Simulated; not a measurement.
# Ba2Zn2P2F2, r2SCAN: a self-consistent calculation at fixed positions

Program: an electronic-structure code (development build), plane waves with its own PAW datasets. The cell matches entry 7203812 of the Crystallography Open Database, at 1.036 times its volume per atom.

## Input

Lengths are in Å, energies in eV and positions fractional. Keys for the starting density, mixing and convergence are left out.

```yaml
crystal:
  lattice:
    - [4.2059274, 0.0, 0.0]
    - [0.0, 4.2059274, 0.0]
    - [0.0, 0.0, 9.57026229]
  atoms:
    - { symbol: Ba, position: [0.25, 0.25, 0.33177] }
    - { symbol: Ba, position: [0.75, 0.75, 0.66823] }
    - { symbol: Zn, position: [0.25, 0.75, 0.0] }
    - { symbol: Zn, position: [0.75, 0.25, 0.0] }
    - { symbol: P, position: [0.75, 0.75, 0.1491] }
    - { symbol: P, position: [0.25, 0.25, 0.8509] }
    - { symbol: F, position: [0.25, 0.75, 0.5] }
    - { symbol: F, position: [0.75, 0.25, 0.5] }
kpoints:
  mp_grid: { grid: [4, 4, 2], shift: [0.0, 0.0, 0.5] }
magnetization:
  spin_polarized: false
scf:
  occupations: { method: fermi_dirac, width: 0.0231 }
  lower_state_search: "off"
hamiltonian:
  pseudopotentials: { kind: paw }
  xc: r2scan
basis:
  ecutwfc: 500
```

## Result

- Free energy: -21729.0520 eV per cell, -2716.1315 eV per atom (its zero depends on the PAW datasets)
- Energy extrapolated to zero smearing: -21729.0520 eV per cell
- Valence electrons: 68
- k-points at the start of the run: 6
- Spin: not polarised

Electrons near each atom are the smooth valence density's integral over a sphere (radii in Å: Ba 1.40, Zn 1.40, P 1.39, F 0.96). The spheres may overlap, only waves up to 11 Å⁻¹ are summed, and the values aren't ionic charges.

| Atom | Electrons |
|---|---|
| Ba 1 | 7.34 |
| Ba 2 | 7.34 |
| Zn 3 | 11.26 |
| Zn 4 | 11.26 |
| P 5 | 4.57 |
| P 6 | 4.57 |
| F 7 | 6.74 |
| F 8 | 6.74 |

Long-wave Fourier components of the smooth valence density, as its integral over the cell times exp(-iG·r), in electrons:

| h k l | d, Å | Re | Im |
|---|---|---|---|
| 0 0 1 | 9.570 | 6.02 | 0.00 |
| 0 0 2 | 4.785 | 24.8 | 0.00 |
| 0 1 1 | 3.850 | -4.05 | 0.00 |
| 0 1 -1 | 3.850 | 4.05 | 0.00 |
| 1 0 1 | 3.850 | -4.05 | 0.00 |
| 1 0 -1 | 3.850 | 4.05 | 0.00 |
| 0 0 3 | 3.190 | 9.63 | 0.00 |
| 0 1 2 | 3.159 | 10.3 | 0.00 |
| 0 1 -2 | 3.159 | -10.3 | 0.00 |
| 1 0 2 | 3.159 | 10.3 | 0.00 |
| 1 0 -2 | 3.159 | -10.3 | 0.00 |
| 1 1 0 | 2.974 | 17.5 | 0.00 |
| 1 -1 0 | 2.974 | -17.5 | 0.00 |
| 1 1 1 | 2.840 | 6.74 | 0.00 |

This state isn't known to be the ground state.
